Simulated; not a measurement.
# V8K4, a composed functional: a self-consistent calculation at fixed positions

Program: an electronic-structure code (development build), plane waves with its own PAW datasets. The cell is a known structure type with other elements put in, at an estimated volume. It was generated, and needn't be a real material.

## Input

Lengths are in Å, energies in eV and positions fractional. Keys for the starting density, mixing and convergence are left out.

```yaml
crystal:
  lattice:
    - [2.875153, 4.979911, 0.0]
    - [-2.875153, 4.979911, 0.0]
    - [0.0, 0.0, 9.387121]
  atoms:
    - { symbol: V, position: [0.0, 0.0, 0.0] }
    - { symbol: V, position: [0.0, 0.0, 0.5] }
    - { symbol: V, position: [0.833, 0.833, 0.25] }
    - { symbol: V, position: [0.167, 0.666, 0.75] }
    - { symbol: V, position: [0.334, 0.833, 0.25] }
    - { symbol: V, position: [0.167, 0.167, 0.75] }
    - { symbol: V, position: [0.833, 0.334, 0.25] }
    - { symbol: V, position: [0.666, 0.167, 0.75] }
    - { symbol: K, position: [0.3333, 0.3334, 0.063] }
    - { symbol: K, position: [0.6666, 0.6667, 0.563] }
    - { symbol: K, position: [0.3333, 0.3334, 0.437] }
    - { symbol: K, position: [0.6667, 0.6667, 0.937] }
kpoints:
  mp_grid: { grid: [4, 4, 2], shift: [0.0, 0.0, 0.0] }
magnetization:
  spin_polarized: false
scf:
  occupations: { method: fermi_dirac, width: 0.0984 }
  lower_state_search: "off"
hamiltonian:
  pseudopotentials: { kind: paw }
  xc: { exchange: slater, correlation: lda }
basis:
  ecutwfc: 420
```

## Result

- Free energy: -28848.8829 eV per cell, -2404.0736 eV per atom (its zero depends on the PAW datasets)
- Energy extrapolated to zero smearing: -28848.3936 eV per cell
- Valence electrons: 140
- k-points at the start of the run: 14
- Spin: not polarised

Electrons near each atom are the smooth valence density's integral over a sphere (radii in Å: V 1.40, K 1.40). The spheres may overlap, only waves up to 11 Å⁻¹ are summed, and the values aren't ionic charges.

| Atom | Electrons |
|---|---|
| V 1 | 11.90 |
| V 2 | 11.90 |
| V 3 | 11.91 |
| V 4 | 11.91 |
| V 5 | 11.91 |
| V 6 | 11.91 |
| V 7 | 11.91 |
| V 8 | 11.91 |
| K 9 | 7.97 |
| K 10 | 7.97 |
| K 11 | 7.97 |
| K 12 | 7.97 |

Long-wave Fourier components of the smooth valence density, as its integral over the cell times exp(-iG·r), in electrons:

| h k l | d, Å | Re | Im |
|---|---|---|---|
| 0 1 0 | 4.980 | 18.5 | 0.00 |
| 1 0 0 | 4.980 | 18.5 | 0.00 |
| 1 1 0 | 4.980 | 18.5 | 0.00 |
| 0 0 2 | 4.694 | -23.4 | 0.00 |
| 0 1 1 | 4.399 | 9.18 | 0.00 |
| 0 1 -1 | 4.399 | -9.18 | 0.00 |
| 1 0 1 | 4.399 | 9.18 | 0.00 |
| 1 0 -1 | 4.399 | -9.17 | 0.00 |
| 1 1 1 | 4.399 | -9.18 | 0.00 |
| 1 1 -1 | 4.399 | 9.17 | 0.00 |
| 0 1 2 | 3.416 | 1.21 | 0.00 |
| 0 1 -2 | 3.416 | 1.21 | 0.00 |
| 1 0 2 | 3.416 | 1.21 | 0.00 |
| 1 0 -2 | 3.416 | 1.21 | 0.00 |

This state isn't known to be the ground state.
